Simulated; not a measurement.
# Se8Np6, PBEsol: a self-consistent calculation at fixed positions

Program: an electronic-structure code (development build), plane waves with its own PAW datasets. The cell is a known structure type with other elements put in, at an estimated volume. It was generated, and needn't be a real material.

## Input

Lengths are in Å, energies in eV and positions fractional. Keys for the starting density, mixing and convergence are left out.

```yaml
crystal:
  lattice:
    - [-4.415742, 4.415742, 4.415742]
    - [4.415742, -4.415742, 4.415742]
    - [4.415742, 4.415742, -4.415742]
  atoms:
    - { symbol: Se, position: [0.166, 0.166, 0.166] }
    - { symbol: Se, position: [0.834, 0.5, 0.0] }
    - { symbol: Se, position: [0.5, 0.0, 0.334] }
    - { symbol: Se, position: [0.0, 0.834, 0.5] }
    - { symbol: Se, position: [0.334, 0.5, 0.0] }
    - { symbol: Se, position: [0.666, 0.666, 0.666] }
    - { symbol: Se, position: [0.0, 0.334, 0.5] }
    - { symbol: Se, position: [0.5, 0.0, 0.834] }
    - { symbol: Np, position: [0.25, 0.625, 0.375] }
    - { symbol: Np, position: [0.375, 0.25, 0.625] }
    - { symbol: Np, position: [0.75, 0.875, 0.125] }
    - { symbol: Np, position: [0.125, 0.75, 0.875] }
    - { symbol: Np, position: [0.625, 0.375, 0.25] }
    - { symbol: Np, position: [0.875, 0.125, 0.75] }
kpoints:
  mp_grid: { grid: [3, 3, 3], shift: [0.5, 0.5, 0.5] }
magnetization:
  spin_polarized: false
scf:
  occupations: { method: fermi_dirac }
  lower_state_search: "off"
hamiltonian:
  pseudopotentials: { kind: paw }
  xc: pbesol
basis:
  ecutwfc: 420
```

## Result

- Free energy: -129660.0035 eV per cell, -9261.4288 eV per atom (its zero depends on the PAW datasets)
- Energy extrapolated to zero smearing: -129658.6500 eV per cell
- Valence electrons: 218
- k-points at the start of the run: 4
- Spin: not polarised

Electrons near each atom are the smooth valence density's integral over a sphere (radii in Å: Se 1.40, Np 1.40). The spheres may overlap, only waves up to 11 Å⁻¹ are summed, and the values aren't ionic charges.

| Atom | Electrons |
|---|---|
| Se 1 | 15.11 |
| Se 2 | 15.11 |
| Se 3 | 15.11 |
| Se 4 | 15.11 |
| Se 5 | 15.11 |
| Se 6 | 15.11 |
| Se 7 | 15.11 |
| Se 8 | 15.11 |
| Np 9 | 12.00 |
| Np 10 | 12.00 |
| Np 11 | 12.00 |
| Np 12 | 12.00 |
| Np 13 | 12.00 |
| Np 14 | 12.00 |

Long-wave Fourier components of the smooth valence density, as the integral over the cell of the density times exp(-iG·r), in electrons:

| h k l | d, Å | Re | Im |
|---|---|---|---|
| 0 2 -1 | 3.605 | 19.8 | 2.00 |
| 1 1 0 | 3.605 | -19.8 | 2.00 |
| 1 1 -2 | 3.605 | 19.8 | -2.00 |
| 2 0 -1 | 3.605 | -19.8 | -2.00 |
| 0 1 1 | 3.605 | -19.8 | 2.00 |
| 0 1 -2 | 3.605 | -19.8 | 2.00 |
| 1 0 1 | 3.605 | -19.8 | 2.00 |
| 1 0 -2 | 3.605 | 19.8 | -2.00 |
| 1 -2 0 | 3.605 | -19.8 | 2.00 |
| 1 -2 1 | 3.605 | 19.8 | -2.00 |
| 2 -1 0 | 3.605 | 19.8 | 2.00 |
| 2 -1 -1 | 3.605 | 19.8 | 2.00 |
| 0 0 2 | 3.122 | 8.95 | 0.00 |
| 0 2 0 | 3.122 | 8.95 | 0.00 |

This state isn't known to be the ground state.
